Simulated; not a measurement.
# Tb2O4, PBE +U: a self-consistent calculation at fixed positions

Program: an electronic-structure code (development build), plane waves with its own PAW datasets. The cell is a known structure type with other elements put in, at an estimated volume. It was generated, and needn't be a real material.

## Input

Lengths are in Å, energies in eV and positions fractional. Keys for the starting density, mixing and convergence are left out.

```yaml
crystal:
  lattice:
    - [2.62746663, 2.62746663, 0.0]
    - [-2.62746663, 2.62746663, 0.0]
    - [0.0, 0.0, 5.25493326]
  symmetry: { detect: false, time_reversal: true }
  atoms:
    - { symbol: Tb, position: [0.0, 0.0, 0.0], spin: 7.0 }
    - { symbol: Tb, position: [0.5, 0.5, 0.5], spin: -7.0 }
    - { symbol: O, position: [0.5, 0.0, 0.25] }
    - { symbol: O, position: [0.0, 0.5, 0.75] }
    - { symbol: O, position: [0.5, 0.0, 0.75] }
    - { symbol: O, position: [0.0, 0.5, 0.25] }
kpoints:
  mp_grid: { grid: [5, 5, 4], shift: [0.0, 0.0, 0.0] }
magnetization:
  spin_polarized: true
scf:
  occupations: { method: fermi_dirac, width: 0.0116 }
hamiltonian:
  pseudopotentials: { kind: paw }
  xc: pbe
  hubbard:
    projectors: all-electron-ortho-atomic
    sites: [{ species: Tb, l: f, u_eff: 6.77 }]
basis:
  ecutwfc: 420
```

## Result

- Free energy: -22161.8178 eV per cell, -3693.6363 eV per atom (its zero depends on the PAW datasets)
- Energy extrapolated to zero smearing: -22161.8167 eV per cell
- Valence electrons: 62
- k-points at the start of the run: 51
- Spin: collinear
- Total spin moment of the cell: about 0.4 μB

Electrons near each atom are the smooth valence density's integral over a sphere (radii in Å: Tb 1.40, O 0.95). The spheres may overlap, only waves up to 11 Å⁻¹ are summed, and the values aren't ionic charges. The spin moments are the program's own, from other spheres that don't overlap.

| Atom | Electrons | Spin moment, μB |
|---|---|---|
| Tb 1 | 16.93 | 6.24 |
| Tb 2 | 16.93 | -6.20 |
| O 3 | 5.70 | 0.09 |
| O 4 | 5.70 | 0.09 |
| O 5 | 5.70 | 0.09 |
| O 6 | 5.70 | 0.09 |

Long-wave Fourier components of the smooth valence density, as its integral over the cell times exp(-iG·r), in electrons:

| h k l | d, Å | Re | Im |
|---|---|---|---|
| 0 1 1 | 3.034 | 23.1 | 0.00 |
| 0 1 -1 | 3.034 | 23.1 | 0.00 |
| 1 0 1 | 3.034 | 23.1 | 0.00 |
| 1 0 -1 | 3.034 | 23.1 | 0.00 |
| 0 0 2 | 2.627 | 3.94 | 0.00 |
| 1 1 0 | 2.627 | 3.93 | 0.00 |
| 1 -1 0 | 2.627 | 3.93 | 0.00 |
| 0 2 0 | 1.858 | 24.3 | 0.00 |
| 1 1 2 | 1.858 | 24.3 | 0.00 |
| 1 1 -2 | 1.858 | 24.3 | 0.00 |
| 1 -1 2 | 1.858 | 24.3 | 0.00 |
| 1 -1 -2 | 1.858 | 24.3 | 0.00 |
| 2 0 0 | 1.858 | 24.3 | 0.00 |
| 1 2 0 | 1.662 | -0.02 | 0.00 |

This state isn't known to be the ground state. An open f shell has many self-consistent states, and a run often ends in a higher one.
